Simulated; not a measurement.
# AuCrS2, PBEsol with spin-orbit coupling: a self-consistent calculation at fixed positions

Program: an electronic-structure code (development build), plane waves with its own PAW datasets. The cell is strained, with displaced atoms. It was generated, and needn't be a real material.

## Input

Lengths are in Å, energies in eV and positions fractional. Keys for the starting density, mixing and convergence are left out.

```yaml
crystal:
  lattice:
    - [1.783577, 3.056166, 0.002675]
    - [-1.77118, 3.049008, -0.002897]
    - [-1.763865, 1.013684, 7.228617]
  atoms:
    - { symbol: Au, position: [0.796649, 0.355246, 0.513632] }
    - { symbol: Cr, position: [0.266236, 0.329538, 0.998401], spin: 3, spin_axis: [-0.23489, 0.13499, 0.9626] }
    - { symbol: S, position: [0.935489, 0.074963, 0.81358] }
    - { symbol: S, position: [0.756701, 0.548404, 0.176693] }
kpoints:
  mp_grid: { grid: [6, 6, 3], shift: [0.0, 0.0, 0.5] }
magnetization:
  noncollinear: true
  spin_orbit: true
scf:
  occupations: { method: cold, width: 0.2135 }
hamiltonian:
  pseudopotentials: { kind: paw_fr }
  xc: pbesol
basis:
  ecutwfc: 420
```

## Result

- Free energy: -18164.1669 eV per cell, -4541.0417 eV per atom (its zero depends on the PAW datasets)
- Energy extrapolated to zero smearing: -18164.1683 eV per cell
- Valence electrons: 45
- k-points at the start of the run: 108
- Spin: spinor wavefunctions
- Total spin moment of the cell: about (-2.7, -1.2, 0.5) μB

Electrons near each atom are the smooth valence density's integral over a sphere (radii in Å: Au 1.40, Cr 1.40, S 1.32). The spheres may overlap, only waves up to 11 Å⁻¹ are summed, and the values aren't ionic charges. The spin moments are the program's own, under a smooth weight round each atom that overlaps its neighbours', so an atom can show some of a neighbour's spin and they needn't add up to the total.

| Atom | Electrons | Spin moment (x, y, z), μB |
|---|---|---|
| Au 1 | 17.88 | -0.01, 0.00, 0.00 |
| Cr 2 | 13.49 | -2.31, -1.07, 0.39 |
| S 3 | 5.59 | -0.04, -0.02, 0.01 |
| S 4 | 5.45 | -0.06, -0.03, 0.01 |

Long-wave Fourier components of the smooth valence density, as its integral over the cell times exp(-iG·r), in electrons:

| h k l | d, Å | Re | Im |
|---|---|---|---|
| 0 0 1 | 7.231 | -0.10 | 1.75 |
| 0 0 2 | 3.616 | 19.3 | -2.39 |
| 1 0 0 | 3.048 | 5.04 | 5.60 |
| 0 1 1 | 3.035 | 5.14 | 4.62 |
| 1 1 0 | 3.023 | 0.75 | -6.88 |
| 1 0 -1 | 2.958 | -3.77 | -20.9 |
| 0 1 0 | 2.953 | -11.6 | -17.6 |
| 1 1 1 | 2.938 | -14.8 | 16.9 |
| 1 0 1 | 2.680 | -2.74 | -15.4 |
| 0 1 2 | 2.666 | -10.6 | -11.4 |
| 1 1 -1 | 2.660 | -11.7 | 9.39 |
| 0 1 -1 | 2.507 | -0.08 | -1.98 |
| 1 0 -2 | 2.507 | -1.88 | -1.10 |
| 1 1 2 | 2.497 | -4.79 | -1.45 |

This state isn't known to be the ground state.
